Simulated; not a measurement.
# Dy4Sn7InPt4, r2SCAN: a self-consistent calculation at fixed positions

Program: an electronic-structure code (development build), plane waves with its own PAW datasets. The cell is a crystal's, with a point defect. It was generated, and needn't be a real material.

## Input

Lengths are in Å, energies in eV and positions fractional. Keys for the starting density, mixing and convergence are left out.

```yaml
crystal:
  lattice:
    - [-0.029776, 0.066528, 9.105576]
    - [4.508714, 0.088113, -0.014655]
    - [2.437358, 8.487904, -4.497641]
  atoms:
    - { symbol: Dy, position: [0.700748, 0.816172, 0.408419] }
    - { symbol: Dy, position: [0.263778, 0.286464, 0.570088] }
    - { symbol: Sn, position: [0.587882, 0.420274, 0.150088] }
    - { symbol: Sn, position: [0.430605, 0.642822, 0.877016] }
    - { symbol: Dy, position: [0.294374, 0.971693, 0.005041] }
    - { symbol: Dy, position: [0.707736, 0.017612, 0.990667] }
    - { symbol: Sn, position: [0.645289, 0.205855, 0.600343] }
    - { symbol: Sn, position: [0.066161, 0.771642, 0.39773] }
    - { symbol: Sn, position: [0.365535, 0.834215, 0.379535] }
    - { symbol: In, position: [0.922454, 0.210546, 0.572635] }
    - { symbol: Pt, position: [0.374393, 0.36206, 0.270427] }
    - { symbol: Pt, position: [0.093532, 0.619401, 0.718721] }
    - { symbol: Pt, position: [0.633205, 0.680841, 0.710602] }
    - { symbol: Pt, position: [0.908791, 0.330088, 0.319784] }
    - { symbol: Sn, position: [0.08821, 0.443874, 0.16921] }
    - { symbol: Sn, position: [0.953436, 0.531258, 0.887434] }
kpoints:
  mp_grid: { grid: [3, 4, 2], shift: [0.0, 0.0, 0.5] }
magnetization:
  spin_polarized: false
scf:
  occupations: { method: fermi_dirac }
  lower_state_search: standard
hamiltonian:
  pseudopotentials: { kind: paw }
  xc: r2scan
basis:
  ecutwfc: 500
```

## Result

- Free energy: -140488.7127 eV per cell, -8780.5445 eV per atom (its zero depends on the PAW datasets)
- Energy extrapolated to zero smearing: -140488.0757 eV per cell
- Valence electrons: 263
- k-points at the start of the run: 12
- Spin: not polarised

Electrons near each atom are the smooth valence density's integral over a sphere (radii in Å: Dy 1.40, Sn 1.40, In 1.40, Pt 1.40). The spheres may overlap, only waves up to 11 Å⁻¹ are summed, and the values aren't ionic charges.

| Atom | Electrons |
|---|---|
| Dy 1 | 17.97 |
| Dy 2 | 18.02 |
| Sn 3 | 12.78 |
| Sn 4 | 12.69 |
| Dy 5 | 17.85 |
| Dy 6 | 17.79 |
| Sn 7 | 12.65 |
| Sn 8 | 12.67 |
| Sn 9 | 12.67 |
| In 10 | 11.96 |
| Pt 11 | 17.51 |
| Pt 12 | 17.13 |
| Pt 13 | 17.24 |
| Pt 14 | 17.45 |
| Sn 15 | 12.76 |
| Sn 16 | 12.59 |

Long-wave Fourier components of the smooth valence density, as its integral over the cell times exp(-iG·r), in electrons:

| h k l | d, Å | Re | Im |
|---|---|---|---|
| 0 0 1 | 8.472 | -20.0 | -8.74 |
| 1 0 0 | 8.070 | -5.67 | -1.15 |
| 1 0 -1 | 7.971 | -6.80 | -6.18 |
| 1 0 1 | 4.832 | -19.5 | -1.79 |
| 1 0 -2 | 4.768 | -2.73 | -1.83 |
| 2 0 -1 | 4.552 | -22.8 | 5.32 |
| 0 1 1 | 4.398 | -17.2 | 6.77 |
| 0 1 0 | 4.313 | -22.6 | 0.99 |
| 0 0 2 | 4.236 | 5.03 | 10.1 |
| 1 -1 -1 | 4.050 | -14.6 | -5.90 |
| 2 0 0 | 4.035 | -11.2 | -10.1 |
| 1 1 0 | 4.027 | -21.9 | 3.06 |
| 2 0 -2 | 3.985 | 3.15 | -3.01 |
| 1 1 1 | 3.698 | 5.93 | -9.10 |

This state isn't known to be the ground state.
